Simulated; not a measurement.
# Rh2Sb, r2SCAN: a self-consistent calculation at fixed positions

Program: an electronic-structure code (development build), plane waves with its own PAW datasets. The cell is a known structure type with other elements put in, at an estimated volume. It was generated, and needn't be a real material.

## Input

Lengths are in Å, energies in eV and positions fractional. Keys for the starting density, mixing and convergence are left out.

```yaml
crystal:
  lattice:
    - [0.0, 2.99556, 2.99556]
    - [2.99556, 0.0, 2.99556]
    - [2.99556, 2.99556, 0.0]
  atoms:
    - { symbol: Rh, position: [0.25, 0.25, 0.25] }
    - { symbol: Rh, position: [0.75, 0.75, 0.75] }
    - { symbol: Sb, position: [0.0, 0.0, 0.0] }
kpoints:
  mp_grid: { grid: [5, 5, 5], shift: [0.0, 0.0, 0.0] }
magnetization:
  spin_polarized: false
scf:
  occupations: { method: cold, width: 0.0281 }
  lower_state_search: "off"
hamiltonian:
  pseudopotentials: { kind: paw }
  xc: r2scan
basis:
  ecutwfc: 500
```

## Result

- Free energy: -19330.7638 eV per cell, -6443.5879 eV per atom (its zero depends on the PAW datasets)
- Energy extrapolated to zero smearing: -19330.7632 eV per cell
- Valence electrons: 49
- k-points at the start of the run: 10
- Spin: not polarised

Electrons near each atom are the smooth valence density's integral over a sphere (radii in Å: Rh 1.40, Sb 1.40). The spheres may overlap, only waves up to 11 Å⁻¹ are summed, and the values aren't ionic charges.

| Atom | Electrons |
|---|---|
| Rh 1 | 16.40 |
| Rh 2 | 16.40 |
| Sb 3 | 13.55 |

Long-wave Fourier components of the smooth valence density, as the integral over the cell of the density times exp(-iG·r), in electrons:

| h k l | d, Å | Re | Im |
|---|---|---|---|
| 0 0 1 | 3.459 | 9.82 | 0.00 |
| 0 1 0 | 3.459 | 9.82 | 0.00 |
| 1 0 0 | 3.459 | 9.82 | 0.00 |
| 1 1 1 | 3.459 | 9.82 | 0.00 |
| 0 1 1 | 2.996 | -12.6 | 0.00 |
| 1 0 1 | 2.996 | -12.6 | 0.00 |
| 1 1 0 | 2.996 | -12.6 | 0.00 |
| 0 1 -1 | 2.118 | 20.8 | 0.00 |
| 1 0 -1 | 2.118 | 20.8 | 0.00 |
| 1 1 2 | 2.118 | 20.8 | 0.00 |
| 1 2 1 | 2.118 | 20.8 | 0.00 |
| 1 -1 0 | 2.118 | 20.8 | 0.00 |
| 2 1 1 | 2.118 | 20.8 | 0.00 |
| 0 1 2 | 1.806 | 5.07 | 0.00 |

This state isn't known to be the ground state.
